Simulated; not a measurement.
# LaB2, PBE: a self-consistent calculation at fixed positions

Program: an electronic-structure code (development build), plane waves with its own PAW datasets. The cell is a known structure type with other elements put in, then strained and with its atoms displaced. It was generated, and needn't be a real material.

## Input

Lengths are in Å, energies in eV and positions fractional. Keys for the starting density, mixing and convergence are left out.

```yaml
crystal:
  lattice:
    - [3.639086, 0.044834, 0.035747]
    - [-1.780715, 3.101234, -0.078297]
    - [0.036102, -0.070465, 3.360609]
  atoms:
    - { symbol: La, position: [0.00451, 0.989455, 0.00133] }
    - { symbol: B, position: [0.32772, 0.672495, 0.484768] }
    - { symbol: B, position: [0.660582, 0.342643, 0.495258] }
kpoints:
  mp_grid: { grid: [6, 6, 5], shift: [0.5, 0.0, 0.0] }
magnetization:
  spin_polarized: false
scf:
  occupations: { method: fermi_dirac }
  lower_state_search: "off"
hamiltonian:
  pseudopotentials: { kind: paw }
  xc: pbe
basis:
  ecutwfc: 420
```

## Result

- Free energy: -6560.6776 eV per cell, -2186.8925 eV per atom (its zero depends on the PAW datasets)
- Energy extrapolated to zero smearing: -6560.6498 eV per cell
- Valence electrons: 17
- k-points at the start of the run: 90
- Spin: not polarised

Electrons near each atom are the smooth valence density's integral over a sphere (radii in Å: La 1.40, B 1.15). The spheres may overlap, only waves up to 11 Å⁻¹ are summed, and the values aren't ionic charges.

| Atom | Electrons |
|---|---|
| La 1 | 8.64 |
| B 2 | 2.78 |
| B 3 | 2.78 |

Long-wave Fourier components of the smooth valence density, as its integral over the cell times exp(-iG·r), in electrons:

| h k l | d, Å | Re | Im |
|---|---|---|---|
| 0 0 1 | 3.358 | 1.72 | -0.26 |
| 1 0 0 | 3.178 | 2.92 | -0.19 |
| 0 1 0 | 3.121 | 2.81 | 0.37 |
| 1 -1 0 | 3.109 | 2.85 | -0.54 |
| 0 1 -1 | 2.334 | 3.08 | 0.07 |
| 1 -1 1 | 2.326 | 3.11 | -0.09 |
| 1 0 -1 | 2.311 | 3.08 | -0.06 |
| 1 0 1 | 2.306 | 2.96 | 0.00 |
| 0 1 1 | 2.241 | 2.83 | 0.12 |
| 1 -1 -1 | 2.239 | 2.70 | -0.15 |
| 1 1 0 | 1.826 | 1.45 | 0.03 |
| 2 -1 0 | 1.819 | 1.40 | -0.03 |
| 1 -2 0 | 1.787 | 1.23 | -0.05 |
| 0 0 2 | 1.679 | 0.79 | 0.03 |

This state isn't known to be the ground state.
